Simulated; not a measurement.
# LuMn6Ge6, PBE: a self-consistent calculation at fixed positions

Program: an electronic-structure code (development build), plane waves with its own PAW datasets. The cell matches entry 1006095 of the Crystallography Open Database, at 1.000 times its volume per atom.

## Input

Lengths are in Å, energies in eV and positions fractional. Keys for the starting density, mixing and convergence are left out.

```yaml
crystal:
  lattice:
    - [5.19969036, 0.0, 0.0]
    - [-2.59984518, 4.50306863, 0.0]
    - [0.0, 0.0, 8.11610451]
  atoms:
    - { symbol: Lu, position: [0.0, 0.0, 0.0] }
    - { symbol: Mn, position: [0.5, 0.0, 0.2489] }
    - { symbol: Mn, position: [0.5, 0.5, 0.2489] }
    - { symbol: Mn, position: [0.0, 0.5, 0.2489] }
    - { symbol: Mn, position: [0.0, 0.5, 0.7511] }
    - { symbol: Mn, position: [0.5, 0.5, 0.7511] }
    - { symbol: Mn, position: [0.5, 0.0, 0.7511] }
    - { symbol: Ge, position: [0.3333, 0.6667, 0.5] }
    - { symbol: Ge, position: [0.6666, 0.3333, 0.5] }
    - { symbol: Ge, position: [0.3333, 0.6667, 0.0] }
    - { symbol: Ge, position: [0.6666, 0.3333, 0.0] }
    - { symbol: Ge, position: [0.0, 0.0, 0.3423] }
    - { symbol: Ge, position: [0.0, 0.0, 0.6577] }
kpoints:
  mp_grid: { grid: [4, 4, 3], shift: [0.0, 0.0, 0.0] }
magnetization:
  spin_polarized: true
scf:
  occupations: { method: fermi_dirac }
hamiltonian:
  pseudopotentials: { kind: paw }
  xc: pbe
basis:
  ecutwfc: 420
```

## Result

- Free energy: -63899.3488 eV per cell, -4915.3345 eV per atom (its zero depends on the PAW datasets)
- Energy extrapolated to zero smearing: -63899.2415 eV per cell
- Valence electrons: 199
- k-points at the start of the run: 14
- Spin: collinear
- Total spin moment of the cell: about 11.7 μB

Electrons near each atom are the smooth valence density's integral over a sphere (radii in Å: Lu 1.40, Mn 1.40, Ge 1.40). The spheres may overlap, only waves up to 11 Å⁻¹ are summed, and the values aren't ionic charges. The spin moments are the program's own, from other spheres that don't overlap.

| Atom | Electrons | Spin moment, μB |
|---|---|---|
| Lu 1 | 22.99 | -0.12 |
| Mn 2 | 14.80 | 2.06 |
| Mn 3 | 14.80 | 2.06 |
| Mn 4 | 14.80 | 2.06 |
| Mn 5 | 14.80 | 2.06 |
| Mn 6 | 14.80 | 2.06 |
| Mn 7 | 14.80 | 2.06 |
| Ge 8 | 13.13 | -0.08 |
| Ge 9 | 13.13 | -0.08 |
| Ge 10 | 13.31 | -0.08 |
| Ge 11 | 13.31 | -0.08 |
| Ge 12 | 13.05 | -0.09 |
| Ge 13 | 13.05 | -0.09 |

Long-wave Fourier components of the smooth valence density, as its integral over the cell times exp(-iG·r), in electrons:

| h k l | d, Å | Re | Im |
|---|---|---|---|
| 0 0 1 | 8.116 | 9.64 | 0.00 |
| 0 1 0 | 4.503 | -4.48 | 0.00 |
| 1 0 0 | 4.503 | -4.49 | -0.01 |
| 1 -1 0 | 4.503 | -4.49 | -0.01 |
| 0 0 2 | 4.058 | -17.2 | 0.00 |
| 0 1 1 | 3.938 | 7.37 | 0.00 |
| 0 1 -1 | 3.938 | 7.37 | 0.00 |
| 1 0 1 | 3.938 | 7.37 | 0.00 |
| 1 0 -1 | 3.938 | 7.37 | 0.00 |
| 1 -1 1 | 3.938 | 7.37 | 0.00 |
| 1 -1 -1 | 3.938 | 7.37 | 0.00 |
| 0 1 2 | 3.015 | 11.0 | 0.00 |
| 0 1 -2 | 3.015 | 11.0 | 0.00 |
| 1 0 2 | 3.015 | 11.0 | -0.01 |

This state isn't known to be the ground state.
